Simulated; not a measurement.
# TlCs2F6Bi, PBE: a self-consistent calculation at fixed positions

Program: an electronic-structure code (development build), plane waves with its own PAW datasets. The cell is a slab in vacuum. It was generated, and needn't be a real material.

## Input

Lengths are in Å, energies in eV and positions fractional. Keys for the starting density, mixing and convergence are left out.

```yaml
crystal:
  lattice:
    - [7.010257, 0.0, 0.0]
    - [3.455465, 6.095031, 0.0]
    - [0.0, 0.0, 21.30130007]
  atoms:
    - { symbol: Tl, position: [0.794387, 0.804338, 0.60096332] }
    - { symbol: Cs, position: [0.457432, 0.45664, 0.53552979] }
    - { symbol: Cs, position: [0.797072, 0.786327, 0.39903668] }
    - { symbol: F, position: [0.957958, 0.453351, 0.52672654] }
    - { symbol: F, position: [0.422982, 0.980344, 0.52446311] }
    - { symbol: F, position: [0.259187, 0.833259, 0.41125361] }
    - { symbol: F, position: [0.813377, 0.272575, 0.40866224] }
    - { symbol: F, position: [0.304043, 0.269843, 0.40846366] }
    - { symbol: F, position: [0.969406, 0.984056, 0.53217954] }
    - { symbol: Bi, position: [0.117272, 0.154167, 0.47204987] }
kpoints:
  mp_grid: { grid: [3, 3, 1], shift: [0.5, 0.0, 0.0] }
magnetization:
  spin_polarized: false
scf:
  occupations: { method: methfessel_paxton, width: 0.0421 }
  lower_state_search: "off"
hamiltonian:
  pseudopotentials: { kind: paw }
  xc: pbe
efield:
  axis: 3
  dipole_correction: true
  amplitude: -0.057
basis:
  ecutwfc: 420
```

## Result

- Free energy: -40038.2638 eV per cell, -4003.8264 eV per atom (its zero depends on the PAW datasets)
- Energy extrapolated to zero smearing: -40038.2638 eV per cell
- Valence electrons: 88
- k-points at the start of the run: 5
- Spin: not polarised

Electrons near each atom are the smooth valence density's integral over a sphere (radii in Å: Tl 1.40, Cs 1.40, F 0.96, Bi 1.40). The spheres may overlap, only waves up to 11 Å⁻¹ are summed, and the values aren't ionic charges.

| Atom | Electrons |
|---|---|
| Tl 1 | 11.09 |
| Cs 2 | 6.66 |
| Cs 3 | 6.66 |
| F 4 | 6.68 |
| F 5 | 6.68 |
| F 6 | 6.63 |
| F 7 | 6.63 |
| F 8 | 6.63 |
| F 9 | 6.65 |
| Bi 10 | 12.63 |

Long-wave Fourier components of the smooth valence density, as its integral over the cell times exp(-iG·r), in electrons:

| h k l | d, Å | Re | Im |
|---|---|---|---|
| 0 0 1 | 21.301 | -78.7 | -6.11 |
| 0 0 2 | 10.651 | 54.8 | 9.46 |
| 0 0 3 | 7.100 | -25.5 | -8.35 |
| 1 0 0 | 6.098 | 14.7 | -0.42 |
| 0 1 0 | 6.095 | 14.3 | -3.38 |
| 1 1 0 | 6.056 | -9.67 | -8.93 |
| 1 0 1 | 5.863 | -20.8 | 1.74 |
| 1 0 -1 | 5.863 | -6.28 | 3.14 |
| 0 1 1 | 5.860 | -20.7 | 4.34 |
| 0 1 -1 | 5.860 | -5.15 | 5.84 |
| 1 1 1 | 5.825 | 1.76 | 6.10 |
| 1 1 -1 | 5.825 | 13.7 | 13.8 |
| 0 0 4 | 5.325 | 1.28 | 2.84 |
| 1 0 2 | 5.292 | 22.7 | -5.76 |

This state isn't known to be the ground state.
